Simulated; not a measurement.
# Ga4FeNiY2, a composed functional: a self-consistent calculation at fixed positions

Program: an electronic-structure code (development build), plane waves with its own PAW datasets. The cell is a crystal's, with a point defect. It was generated, and needn't be a real material.

## Input

Lengths are in Å, energies in eV and positions fractional. Keys for the starting density, mixing and convergence are left out.

```yaml
crystal:
  lattice:
    - [3.957961, -0.037683, 0.117801]
    - [2.024819, -4.95892, 0.071657]
    - [-0.188778, 0.016806, -6.434181]
  atoms:
    - { symbol: Ga, position: [0.355626, 0.288502, 0.950788] }
    - { symbol: Ga, position: [0.65588, 0.706225, 0.438409] }
    - { symbol: Ga, position: [0.603023, 0.720066, 0.062491] }
    - { symbol: Ga, position: [0.353418, 0.297787, 0.564218] }
    - { symbol: Fe, position: [0.783714, 0.392651, 0.750867] }
    - { symbol: Ni, position: [0.221505, 0.570229, 0.267282] }
    - { symbol: "Y", position: [0.06431, 0.848174, 0.745922] }
    - { symbol: "Y", position: [0.941846, 0.14701, 0.259365] }
kpoints:
  mp_grid: { grid: [5, 4, 3], shift: [0.5, 0.0, 0.5] }
magnetization:
  spin_polarized: false
scf:
  occupations: { method: fermi_dirac }
  lower_state_search: "off"
hamiltonian:
  pseudopotentials: { kind: paw }
  xc: { exchange: r2scan, correlation: pbesol }
basis:
  ecutwfc: 500
```

## Result

- Free energy: -33257.1199 eV per cell, -4157.1400 eV per atom (its zero depends on the PAW datasets)
- Energy extrapolated to zero smearing: -33257.0262 eV per cell
- Valence electrons: 108
- k-points at the start of the run: 31
- Spin: not polarised

Electrons near each atom are the smooth valence density's integral over a sphere (radii in Å: Ga 1.40, Fe 1.40, Ni 1.38, Y 1.40). The spheres may overlap, only waves up to 11 Å⁻¹ are summed, and the values aren't ionic charges.

| Atom | Electrons |
|---|---|
| Ga 1 | 12.44 |
| Ga 2 | 12.51 |
| Ga 3 | 12.41 |
| Ga 4 | 12.60 |
| Fe 5 | 16.16 |
| Ni 6 | 18.09 |
| Y 7 | 9.07 |
| Y 8 | 9.02 |

Long-wave Fourier components of the smooth valence density, as its integral over the cell times exp(-iG·r), in electrons:

| h k l | d, Å | Re | Im |
|---|---|---|---|
| 0 0 1 | 6.426 | -2.16 | -2.68 |
| 0 1 0 | 4.939 | -27.2 | -1.60 |
| 0 1 -1 | 3.924 | -15.8 | -4.01 |
| 0 1 1 | 3.908 | 20.5 | 2.24 |
| 1 1 0 | 3.693 | -2.47 | 2.28 |
| 1 0 0 | 3.646 | -8.68 | -3.90 |
| 1 1 -1 | 3.284 | -6.57 | -4.44 |
| 1 0 -1 | 3.246 | 7.89 | -1.52 |
| 0 0 2 | 3.213 | -9.36 | 2.13 |
| 1 1 1 | 3.126 | 7.68 | -0.85 |
| 1 0 1 | 3.102 | -13.9 | 0.13 |
| 0 1 -2 | 2.699 | 9.69 | 2.92 |
| 0 1 2 | 2.688 | 6.84 | -1.67 |
| 1 2 0 | 2.553 | 14.1 | -4.91 |

This state isn't known to be the ground state.
